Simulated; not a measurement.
# O2LiCr, a composed functional: a self-consistent calculation at fixed positions

Program: an electronic-structure code (development build), plane waves with its own PAW datasets. The cell is strained, with displaced atoms. It was generated, and needn't be a real material.

## Input

Lengths are in Å, energies in eV and positions fractional. Keys for the starting density, mixing and convergence are left out.

```yaml
crystal:
  lattice:
    - [2.842714, -0.054301, -0.036455]
    - [-1.468383, 2.511323, -0.0121]
    - [-0.029099, -1.71418, 4.902925]
  atoms:
    - { symbol: O, position: [0.24147, 0.456159, 0.726875] }
    - { symbol: O, position: [0.776297, 0.514127, 0.271494] }
    - { symbol: Li, position: [0.012175, 0.039235, 0.015707] }
    - { symbol: Cr, position: [0.505454, 0.966205, 0.488628], spin: 3.0 }
kpoints:
  mp_grid: { grid: [5, 5, 2], shift: [0, 0, 0] }
magnetization:
  spin_polarized: true
scf:
  occupations: { method: fermi_dirac }
hamiltonian:
  pseudopotentials: { kind: paw }
  xc: { preset: r2scan0, exx: 0.349 }
basis:
  ecutwfc: 500
```

## Result

The hybrid ran on the mesh above. Its free energy and density were then corrected to a 7×8×4 mesh, by adding the change that an r2SCAN run showed between the two meshes.

- Free energy: -4726.4509 eV per cell, -1181.6127 eV per atom (its zero depends on the PAW datasets)
- Valence electrons: 29
- k-points at the start of the run: 26
- Spin: collinear
- Total spin moment of the cell: about 3.0 μB

Electrons near each atom are the smooth valence density's integral over a sphere (radii in Å: O 0.95, Li 1.40, Cr 1.40). The spheres may overlap, only waves up to 11 Å⁻¹ are summed, and the values aren't ionic charges. The spin moments are the program's own, from other spheres that don't overlap.

| Atom | Electrons | Spin moment, μB |
|---|---|---|
| O 1 | 5.82 | 0.04 |
| O 2 | 5.89 | 0.05 |
| Li 3 | 3.42 | 0.00 |
| Cr 4 | 14.24 | 2.40 |

Long-wave Fourier components of the smooth valence density, as the integral over the cell of the density times exp(-iG·r), in electrons:

| h k l | d, Å | Re | Im |
|---|---|---|---|
| 0 0 1 | 4.880 | -10.7 | -1.03 |
| 1 -1 0 | 2.476 | -5.60 | 2.16 |
| 0 1 -1 | 2.457 | -6.61 | -1.43 |
| 0 0 2 | 2.440 | 2.10 | 0.74 |
| 1 0 0 | 2.380 | -5.31 | 0.11 |
| 1 -1 1 | 2.365 | 1.86 | -0.16 |
| 0 1 0 | 2.333 | 1.83 | 0.54 |
| 1 0 -1 | 2.326 | 1.87 | -0.32 |
| 1 -1 -1 | 2.079 | 14.3 | -2.72 |
| 0 1 -2 | 2.079 | 14.8 | 0.93 |
| 1 0 1 | 1.991 | 13.9 | -0.31 |
| 1 0 -2 | 1.900 | -3.76 | 1.21 |
| 1 -1 2 | 1.895 | -3.59 | 0.47 |
| 0 1 1 | 1.871 | -2.79 | -2.03 |

This state isn't known to be the ground state. The atoms' spin moments are those before the correction to the finer mesh. A hybrid can settle in a wrong state on a partly filled d or f shell, so these values are doubtful.
